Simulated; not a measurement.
# LiVF6, PBE with spin-orbit coupling: a self-consistent calculation at fixed positions

Program: an electronic-structure code (development build), plane waves with its own PAW datasets. The cell is a known structure type with other elements put in, at an estimated volume. It was generated, and needn't be a real material.

## Input

Lengths are in Å, energies in eV and positions fractional. Keys for the starting density, mixing and convergence are left out.

```yaml
crystal:
  lattice:
    - [2.524048, 4.371775, 0.0]
    - [-2.524048, 4.371775, 0.0]
    - [0.0, -2.914517, 4.544732]
  atoms:
    - { symbol: Li, position: [0.5, 0.5, 0.5] }
    - { symbol: V, position: [0.0, 0.0, 0.0], spin: 2, spin_axis: [0.0, -0.53983, 0.84178] }
    - { symbol: F, position: [0.2352, 0.8902, 0.7615] }
    - { symbol: F, position: [0.6361, 0.2352, 0.7615] }
    - { symbol: F, position: [0.8902, 0.6361, 0.7615] }
    - { symbol: F, position: [0.7648, 0.1098, 0.2385] }
    - { symbol: F, position: [0.3639, 0.7648, 0.2385] }
    - { symbol: F, position: [0.1098, 0.3639, 0.2385] }
kpoints:
  mp_grid: { grid: [4, 4, 4], shift: [0.0, 0.0, 0.0] }
magnetization:
  noncollinear: true
  spin_orbit: true
scf:
  occupations: { method: fermi_dirac }
hamiltonian:
  pseudopotentials: { kind: paw_fr }
  xc: pbe
basis:
  ecutwfc: 420
```

## Result

- Free energy: -7973.0345 eV per cell, -996.6293 eV per atom (its zero depends on the PAW datasets)
- Energy extrapolated to zero smearing: -7973.0345 eV per cell
- Valence electrons: 58
- k-points at the start of the run: 36
- Spin: spinor wavefunctions, with every site's spin moment under 0.01 μB

Electrons near each atom are the smooth valence density's integral over a sphere (radii in Å: Li 1.40, V 1.40, F 0.96). The spheres may overlap, only waves up to 11 Å⁻¹ are summed, and the values aren't ionic charges.

| Atom | Electrons |
|---|---|
| Li 1 | 3.20 |
| V 2 | 13.50 |
| F 3 | 6.66 |
| F 4 | 6.66 |
| F 5 | 6.66 |
| F 6 | 6.66 |
| F 7 | 6.66 |
| F 8 | 6.66 |

Long-wave Fourier components of the smooth valence density, as its integral over the cell times exp(-iG·r), in electrons:

| h k l | d, Å | Re | Im |
|---|---|---|---|
| 0 0 1 | 4.545 | 10.5 | 0.00 |
| 0 1 0 | 4.163 | 10.1 | 0.00 |
| 1 0 0 | 4.163 | 10.1 | 0.00 |
| 1 1 -1 | 4.163 | 10.1 | 0.00 |
| 0 1 -1 | 3.680 | 15.9 | 0.00 |
| 1 0 -1 | 3.680 | 15.9 | 0.00 |
| 1 1 0 | 3.680 | 15.9 | 0.00 |
| 0 1 1 | 2.688 | 5.22 | 0.00 |
| 1 0 1 | 2.688 | 5.22 | 0.00 |
| 1 1 -2 | 2.688 | 5.22 | 0.00 |
| 1 -1 0 | 2.524 | -4.93 | 0.00 |
| 1 2 -1 | 2.524 | -4.93 | 0.00 |
| 2 1 -1 | 2.524 | -4.93 | 0.00 |
| 0 1 -2 | 2.314 | 3.50 | 0.00 |

This state isn't known to be the ground state.
